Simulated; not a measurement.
# Na4Se2, PBE: a self-consistent calculation at fixed positions

Program: an electronic-structure code (development build), plane waves with its own PAW datasets. The cell is strained, with displaced atoms. It was generated, and needn't be a real material.

## Input

Lengths are in Å, energies in eV and positions fractional. Keys for the starting density, mixing and convergence are left out.

```yaml
crystal:
  lattice:
    - [-3.352235, -0.056022, 3.359124]
    - [3.397094, -0.006371, 3.403983]
    - [0.049651, 6.754523, -0.062393]
  atoms:
    - { symbol: Na, position: [0.031527, 0.511949, 0.263343] }
    - { symbol: Na, position: [0.533618, 0.042477, 0.770374] }
    - { symbol: Na, position: [0.033595, 0.520246, 0.713344] }
    - { symbol: Na, position: [0.485522, 0.956936, 0.253597] }
    - { symbol: Se, position: [0.012403, 0.992737, 0.002773] }
    - { symbol: Se, position: [0.51164, 0.509715, 0.509342] }
kpoints:
  mp_grid: { grid: [4, 4, 3], shift: [0.0, 0.0, 0.0] }
magnetization:
  spin_polarized: false
scf:
  occupations: { method: fermi_dirac }
  lower_state_search: "off"
hamiltonian:
  pseudopotentials: { kind: paw }
  xc: pbe
basis:
  ecutwfc: 420
```

## Result

- Free energy: -16889.9430 eV per cell, -2814.9905 eV per atom (its zero depends on the PAW datasets)
- Energy extrapolated to zero smearing: -16889.9429 eV per cell
- Valence electrons: 68
- k-points at the start of the run: 26
- Spin: not polarised

Electrons near each atom are the smooth valence density's integral over a sphere (radii in Å: Na 1.40, Se 1.40). The spheres may overlap, only waves up to 11 Å⁻¹ are summed, and the values aren't ionic charges.

| Atom | Electrons |
|---|---|
| Na 1 | 8.30 |
| Na 2 | 8.31 |
| Na 3 | 8.34 |
| Na 4 | 8.32 |
| Se 5 | 15.06 |
| Se 6 | 15.11 |

Long-wave Fourier components of the smooth valence density, as its integral over the cell times exp(-iG·r), in electrons:

| h k l | d, Å | Re | Im |
|---|---|---|---|
| 0 0 1 | 6.753 | -1.64 | 0.36 |
| 0 1 0 | 4.809 | -0.46 | 3.07 |
| 1 0 0 | 4.745 | -0.13 | -2.28 |
| 1 0 -1 | 3.926 | 24.7 | -0.27 |
| 0 1 -1 | 3.922 | 25.0 | 0.08 |
| 0 1 1 | 3.912 | 31.9 | -1.55 |
| 1 0 1 | 3.840 | 20.1 | -2.18 |
| 1 1 0 | 3.381 | -2.48 | 2.97 |
| 0 0 2 | 3.377 | -3.29 | -1.65 |
| 1 -1 0 | 3.374 | -4.15 | 0.70 |
| 1 1 -1 | 3.046 | 7.18 | -0.19 |
| 1 -1 -1 | 3.037 | -0.53 | -2.05 |
| 1 1 1 | 3.001 | -4.23 | 1.97 |
| 1 -1 1 | 3.001 | 3.10 | -0.98 |

This state isn't known to be the ground state.
